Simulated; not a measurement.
# SrF6CrBe, r2SCAN: a self-consistent calculation at fixed positions

Program: an electronic-structure code (development build), plane waves with its own PAW datasets. The cell is a crystal's, with a point defect. It was generated, and needn't be a real material.

## Input

Lengths are in Å, energies in eV and positions fractional. Keys for the starting density, mixing and convergence are left out.

```yaml
crystal:
  lattice:
    - [3.698159, 2.135866, 2.377668]
    - [-3.621606, 2.074638, 2.313648]
    - [-0.014748, -4.155026, 2.29589]
  atoms:
    - { symbol: Sr, position: [0.504924, 0.501785, 0.504148] }
    - { symbol: F, position: [0.262718, 0.889984, 0.263403] }
    - { symbol: F, position: [0.264548, 0.256386, 0.893115] }
    - { symbol: F, position: [0.893582, 0.272507, 0.263667] }
    - { symbol: F, position: [0.739909, 0.121158, 0.739032] }
    - { symbol: F, position: [0.110297, 0.738237, 0.751615] }
    - { symbol: F, position: [0.735548, 0.731802, 0.103832] }
    - { symbol: Cr, position: [0.003773, 0.991554, 0.002165] }
    - { symbol: Be, position: [0.928945, 0.010502, 0.487843] }
kpoints:
  mp_grid: { grid: [4, 4, 4], shift: [0.0, 0.5, 0.5] }
magnetization:
  spin_polarized: false
scf:
  occupations: { method: fermi_dirac }
  lower_state_search: "off"
hamiltonian:
  pseudopotentials: { kind: paw }
  xc: r2scan
total_charge: 1
basis:
  ecutwfc: 500
```

## Result

- Free energy: -11904.4433 eV per cell, -1322.7159 eV per atom (its zero depends on the PAW datasets)
- Energy extrapolated to zero smearing: -11904.2716 eV per cell
- Valence electrons: 67
- k-points at the start of the run: 32
- Spin: not polarised

Electrons near each atom are the smooth valence density's integral over a sphere (radii in Å: Sr 1.40, F 0.96, Cr 1.40, Be 1.31). The spheres may overlap, only waves up to 11 Å⁻¹ are summed, and the values aren't ionic charges.

| Atom | Electrons |
|---|---|
| Sr 1 | 7.86 |
| F 2 | 6.75 |
| F 3 | 6.73 |
| F 4 | 6.76 |
| F 5 | 6.78 |
| F 6 | 6.76 |
| F 7 | 6.74 |
| Cr 8 | 15.39 |
| Be 9 | 2.27 |

Long-wave Fourier components of the smooth valence density, as its integral over the cell times exp(-iG·r), in electrons:

| h k l | d, Å | Re | Im |
|---|---|---|---|
| 1 0 0 | 4.760 | 13.3 | 0.14 |
| 0 1 0 | 4.651 | 12.7 | 0.28 |
| 0 0 1 | 4.626 | 12.4 | 0.08 |
| 1 -1 0 | 3.659 | 11.3 | -1.49 |
| 1 0 -1 | 3.651 | 11.2 | -0.58 |
| 0 1 -1 | 3.599 | 10.4 | 1.05 |
| 1 1 0 | 3.071 | 16.3 | -0.76 |
| 1 0 1 | 3.061 | 15.4 | -1.00 |
| 0 1 1 | 3.033 | 15.5 | 1.08 |
| 1 1 -1 | 2.873 | 13.8 | -0.02 |
| 1 -1 -1 | 2.871 | 13.5 | -1.36 |
| 1 -1 1 | 2.869 | 13.9 | -1.34 |
| 2 0 0 | 2.380 | -5.28 | -0.30 |
| 1 1 1 | 2.329 | -19.6 | 1.05 |

This state isn't known to be the ground state.
